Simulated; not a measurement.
# Ba2F2Tl2Sb2, a composed functional: a self-consistent calculation at fixed positions

Program: an electronic-structure code (development build), plane waves with its own PAW datasets. The cell is a known structure type with other elements put in, at an estimated volume. It was generated, and needn't be a real material.

## Input

Lengths are in Å, energies in eV and positions fractional. Keys for the starting density, mixing and convergence are left out.

```yaml
crystal:
  lattice:
    - [4.663077, 0.0, 0.0]
    - [0.0, 4.663077, 0.0]
    - [0.0, 0.0, 10.274046]
  atoms:
    - { symbol: Ba, position: [0.75, 0.75, 0.35079] }
    - { symbol: Ba, position: [0.25, 0.25, 0.64921] }
    - { symbol: F, position: [0.25, 0.75, 0.5] }
    - { symbol: F, position: [0.75, 0.25, 0.5] }
    - { symbol: Tl, position: [0.25, 0.75, 0.0] }
    - { symbol: Tl, position: [0.75, 0.25, 0.0] }
    - { symbol: Sb, position: [0.25, 0.25, 0.16604] }
    - { symbol: Sb, position: [0.75, 0.75, 0.83396] }
kpoints:
  mp_grid: { grid: [4, 4, 2], shift: [0.0, 0.0, 0.5] }
magnetization:
  spin_polarized: false
scf:
  occupations: { method: methfessel_paxton, width: 0.0599 }
  lower_state_search: "off"
hamiltonian:
  pseudopotentials: { kind: paw }
  xc: { exchange: { rpbe: 0.68, slater: 0.32 }, correlation: lyp }
basis:
  ecutwfc: 420
```

## Result

- Free energy: -48832.4484 eV per cell, -6104.0560 eV per atom (its zero depends on the PAW datasets)
- Energy extrapolated to zero smearing: -48832.4472 eV per cell
- Valence electrons: 90
- k-points at the start of the run: 6
- Spin: not polarised

Electrons near each atom are the smooth valence density's integral over a sphere (radii in Å: Ba 1.40, F 0.96, Tl 1.40, Sb 1.40). The spheres may overlap, only waves up to 11 Å⁻¹ are summed, and the values aren't ionic charges.

| Atom | Electrons |
|---|---|
| Ba 1 | 7.30 |
| Ba 2 | 7.30 |
| F 3 | 6.66 |
| F 4 | 6.66 |
| Tl 5 | 11.48 |
| Tl 6 | 11.48 |
| Sb 7 | 13.25 |
| Sb 8 | 13.25 |

Long-wave Fourier components of the smooth valence density, as its integral over the cell times exp(-iG·r), in electrons:

| h k l | d, Å | Re | Im |
|---|---|---|---|
| 0 0 1 | 10.274 | 14.5 | 0.00 |
| 0 0 2 | 5.137 | 17.5 | 0.00 |
| 0 1 1 | 4.246 | -10.7 | 0.00 |
| 0 1 -1 | 4.246 | 10.7 | 0.00 |
| 1 0 1 | 4.246 | -10.7 | 0.00 |
| 1 0 -1 | 4.246 | 10.7 | 0.00 |
| 0 1 2 | 3.453 | -25.5 | 0.00 |
| 0 1 -2 | 3.453 | 25.5 | 0.00 |
| 1 0 2 | 3.453 | -25.5 | 0.00 |
| 1 0 -2 | 3.453 | 25.5 | 0.00 |
| 0 0 3 | 3.425 | -7.78 | 0.00 |
| 1 1 0 | 3.297 | -0.30 | 0.00 |
| 1 -1 0 | 3.297 | 0.30 | 0.00 |
| 1 1 1 | 3.140 | -1.68 | 0.00 |

This state isn't known to be the ground state.
